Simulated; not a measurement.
# S2Cu3O6Br2, a composed functional: a self-consistent calculation at fixed positions

Program: an electronic-structure code (development build), plane waves with its own PAW datasets. The cell is a known structure type with other elements put in, at an estimated volume. It was generated, and needn't be a real material.

## Input

Lengths are in Å, energies in eV and positions fractional. Keys for the starting density, mixing and convergence are left out.

```yaml
crystal:
  lattice:
    - [-7.970806, 0.0, 0.0]
    - [-1.353634, -3.051349, 4.322116]
    - [-1.353634, 3.051349, 4.322116]
  atoms:
    - { symbol: S, position: [0.76057, 0.66206, 0.66206] }
    - { symbol: S, position: [0.23943, 0.33794, 0.33794] }
    - { symbol: Cu, position: [0.64117, 0.08294, 0.08294] }
    - { symbol: Cu, position: [0.35883, 0.91706, 0.91706] }
    - { symbol: O, position: [0.6325, 0.3858, 0.779] }
    - { symbol: O, position: [0.3675, 0.221, 0.6142] }
    - { symbol: O, position: [0.3675, 0.6142, 0.221] }
    - { symbol: O, position: [0.6325, 0.779, 0.3858] }
    - { symbol: Cu, position: [0.5, 0.5, 0.5] }
    - { symbol: O, position: [0.3717, 0.1405, 0.1405] }
    - { symbol: O, position: [0.6283, 0.8595, 0.8595] }
    - { symbol: Br, position: [0.86042, 0.21243, 0.21243] }
    - { symbol: Br, position: [0.13958, 0.78757, 0.78757] }
kpoints:
  mp_grid: { grid: [3, 4, 4], shift: [0.5, 0.0, 0.0] }
magnetization:
  spin_polarized: false
scf:
  occupations: { method: fermi_dirac, width: 0.0132 }
  lower_state_search: "off"
hamiltonian:
  pseudopotentials: { kind: paw }
  xc: { exchange: slater, correlation: lyp }
basis:
  ecutwfc: 420
```

## Result

- Free energy: -29868.0446 eV per cell, -2297.5419 eV per atom (its zero depends on the PAW datasets)
- Energy extrapolated to zero smearing: -29868.0424 eV per cell
- Valence electrons: 119
- k-points at the start of the run: 17
- Spin: not polarised

Electrons near each atom are the smooth valence density's integral over a sphere (radii in Å: S 1.32, Cu 1.40, O 0.95, Br 1.40). The spheres may overlap, only waves up to 11 Å⁻¹ are summed, and the values aren't ionic charges.

| Atom | Electrons |
|---|---|
| S 1 | 5.46 |
| S 2 | 5.46 |
| Cu 3 | 19.25 |
| Cu 4 | 19.25 |
| O 5 | 5.59 |
| O 6 | 5.59 |
| O 7 | 5.59 |
| O 8 | 5.59 |
| Cu 9 | 19.34 |
| O 10 | 5.56 |
| O 11 | 5.56 |
| Br 12 | 5.97 |
| Br 13 | 5.97 |

Long-wave Fourier components of the smooth valence density, as its integral over the cell times exp(-iG·r), in electrons:

| h k l | d, Å | Re | Im |
|---|---|---|---|
| 1 0 0 | 7.606 | -55.6 | 0.00 |
| 0 0 1 | 4.986 | 11.2 | 0.00 |
| 0 1 0 | 4.986 | 11.2 | 0.00 |
| 1 0 1 | 4.544 | 4.11 | 0.00 |
| 1 1 0 | 4.544 | 4.11 | 0.00 |
| 1 1 1 | 4.359 | -0.46 | 0.00 |
| 0 1 1 | 4.322 | 29.9 | 0.00 |
| 1 0 -1 | 3.875 | -5.92 | 0.00 |
| 1 -1 0 | 3.875 | -5.92 | 0.00 |
| 2 0 0 | 3.803 | -0.76 | 0.00 |
| 2 1 1 | 3.404 | -13.9 | 0.00 |
| 1 -1 -1 | 3.352 | -66.1 | 0.00 |
| 2 0 1 | 3.312 | -16.4 | 0.00 |
| 2 1 0 | 3.312 | -16.4 | 0.00 |

This state isn't known to be the ground state.
